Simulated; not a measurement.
# S8P2Mn6, PBE: a self-consistent calculation at fixed positions

Program: an electronic-structure code (development build), plane waves with its own PAW datasets. The cell is a known structure type with other elements put in, at an estimated volume. It was generated, and needn't be a real material.

## Input

Lengths are in Å, energies in eV and positions fractional. Keys for the starting density, mixing and convergence are left out.

```yaml
crystal:
  lattice:
    - [6.996446, 0.0, 0.0]
    - [0.0, 6.060129, 0.0]
    - [0.0, 0.0, 5.804439]
  atoms:
    - { symbol: S, position: [0.5, 0.35974, 0.13075] }
    - { symbol: S, position: [0.0, 0.64026, 0.63075] }
    - { symbol: S, position: [0.2565, 0.13423, 0.63259] }
    - { symbol: S, position: [0.2435, 0.86577, 0.13259] }
    - { symbol: S, position: [0.7435, 0.13423, 0.63259] }
    - { symbol: S, position: [0.7565, 0.86577, 0.13259] }
    - { symbol: P, position: [0.5, 0.67035, 0.9906] }
    - { symbol: P, position: [0.0, 0.32965, 0.4906] }
    - { symbol: Mn, position: [0.5, 0.35189, 0.49937] }
    - { symbol: Mn, position: [0.0, 0.64811, 0.99937] }
    - { symbol: S, position: [0.5, 0.68123, 0.65521] }
    - { symbol: S, position: [0.0, 0.31877, 0.15521] }
    - { symbol: Mn, position: [0.2536, 0.17207, 0.9864] }
    - { symbol: Mn, position: [0.2464, 0.82793, 0.4864] }
    - { symbol: Mn, position: [0.7464, 0.17207, 0.9864] }
    - { symbol: Mn, position: [0.7536, 0.82793, 0.4864] }
kpoints:
  mp_grid: { grid: [3, 3, 3], shift: [0.5, 0.5, 0.0] }
magnetization:
  spin_polarized: false
scf:
  occupations: { method: fermi_dirac }
  lower_state_search: "off"
hamiltonian:
  pseudopotentials: { kind: paw }
  xc: pbe
basis:
  ecutwfc: 420
```

## Result

- Free energy: -32118.7689 eV per cell, -2007.4231 eV per atom (its zero depends on the PAW datasets)
- Energy extrapolated to zero smearing: -32118.4953 eV per cell
- Valence electrons: 148
- k-points at the start of the run: 8
- Spin: not polarised

Electrons near each atom are the smooth valence density's integral over a sphere (radii in Å: S 1.32, P 1.39, Mn 1.40). The spheres may overlap, only waves up to 11 Å⁻¹ are summed, and the values aren't ionic charges.

| Atom | Electrons |
|---|---|
| S 1 | 5.88 |
| S 2 | 5.88 |
| S 3 | 5.89 |
| S 4 | 5.89 |
| S 5 | 5.89 |
| S 6 | 5.89 |
| P 7 | 5.30 |
| P 8 | 5.30 |
| Mn 9 | 14.96 |
| Mn 10 | 14.96 |
| S 11 | 5.98 |
| S 12 | 5.98 |
| Mn 13 | 15.39 |
| Mn 14 | 15.39 |
| Mn 15 | 15.39 |
| Mn 16 | 15.39 |

Long-wave Fourier components of the smooth valence density, as its integral over the cell times exp(-iG·r), in electrons:

| h k l | d, Å | Re | Im |
|---|---|---|---|
| 0 1 0 | 6.060 | 8.42 | 0.00 |
| 1 1 0 | 4.581 | 0.00 | 15.2 |
| 1 -1 0 | 4.581 | 0.00 | -15.2 |
| 1 0 1 | 4.467 | 17.3 | -1.63 |
| 1 0 -1 | 4.467 | 17.3 | 1.63 |
| 0 1 1 | 4.192 | 1.69 | -18.7 |
| 0 1 -1 | 4.192 | -1.69 | -18.7 |
| 1 1 1 | 3.596 | -10.4 | -1.03 |
| 1 1 -1 | 3.596 | -10.4 | 1.03 |
| 1 -1 1 | 3.596 | -10.4 | -1.03 |
| 1 -1 -1 | 3.596 | -10.4 | 1.03 |
| 2 0 0 | 3.498 | -18.3 | 0.00 |
| 0 2 0 | 3.030 | -36.7 | 0.00 |
| 2 1 0 | 3.030 | -46.5 | 0.00 |

This state isn't known to be the ground state.
